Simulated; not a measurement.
# RbNbO3, r2SCAN: a self-consistent calculation at fixed positions

Program: an electronic-structure code (development build), plane waves with its own PAW datasets. The cell is a slab in vacuum. It was generated, and needn't be a real material.

## Input

Lengths are in Å, energies in eV and positions fractional. Keys for the starting density, mixing and convergence are left out.

```yaml
crystal:
  lattice:
    - [3.941388, 0.0, 0.0]
    - [0.152331, -5.954073, 0.0]
    - [0.0, 0.0, 18.87271627]
  atoms:
    - { symbol: Rb, position: [0.028639, 0.100666, 0.4633878] }
    - { symbol: Nb, position: [0.542805, 0.600709, 0.45038562] }
    - { symbol: O, position: [0.005185, 0.588337, 0.46757105] }
    - { symbol: O, position: [0.495912, 0.346391, 0.54769797] }
    - { symbol: O, position: [0.505122, 0.872546, 0.54961438] }
kpoints:
  mp_grid: { grid: [5, 3, 1], shift: [0.5, 0.0, 0.0] }
magnetization:
  spin_polarized: false
scf:
  occupations: { method: fermi_dirac, width: 0.1029 }
  lower_state_search: "off"
hamiltonian:
  pseudopotentials: { kind: paw }
  xc: r2scan
efield:
  axis: 3
  dipole_correction: true
  amplitude: 0.053
basis:
  ecutwfc: 500
```

## Result

- Free energy: -9540.1599 eV per cell, -1908.0320 eV per atom (its zero depends on the PAW datasets)
- Energy extrapolated to zero smearing: -9540.1040 eV per cell
- Valence electrons: 40
- k-points at the start of the run: 8
- Spin: not polarised

Electrons near each atom are the smooth valence density's integral over a sphere (radii in Å: Rb 1.40, Nb 1.40, O 0.95). The spheres may overlap, only waves up to 11 Å⁻¹ are summed, and the values aren't ionic charges.

| Atom | Electrons |
|---|---|
| Rb 1 | 7.49 |
| Nb 2 | 11.27 |
| O 3 | 5.71 |
| O 4 | 5.27 |
| O 5 | 5.26 |

Long-wave Fourier components of the smooth valence density, as its integral over the cell times exp(-iG·r), in electrons:

| h k l | d, Å | Re | Im |
|---|---|---|---|
| 0 0 1 | 18.873 | -37.9 | -3.29 |
| 0 0 2 | 9.436 | 31.9 | 5.83 |
| 0 0 3 | 6.291 | -23.6 | -7.29 |
| 0 1 0 | 5.954 | -6.91 | 4.45 |
| 0 1 1 | 5.678 | 8.17 | -1.64 |
| 0 1 -1 | 5.678 | 4.84 | -6.66 |
| 0 1 2 | 5.035 | -8.45 | -1.23 |
| 0 1 -2 | 5.035 | -2.39 | 7.92 |
| 0 0 4 | 4.718 | 14.3 | 7.75 |
| 0 1 3 | 4.324 | 7.85 | 3.66 |
| 0 1 -3 | 4.324 | 0.00 | -8.15 |
| 1 0 0 | 3.940 | -7.55 | 1.17 |
| 1 0 1 | 3.857 | 7.31 | -3.91 |
| 1 0 -1 | 3.857 | 6.49 | 1.77 |

This state isn't known to be the ground state.
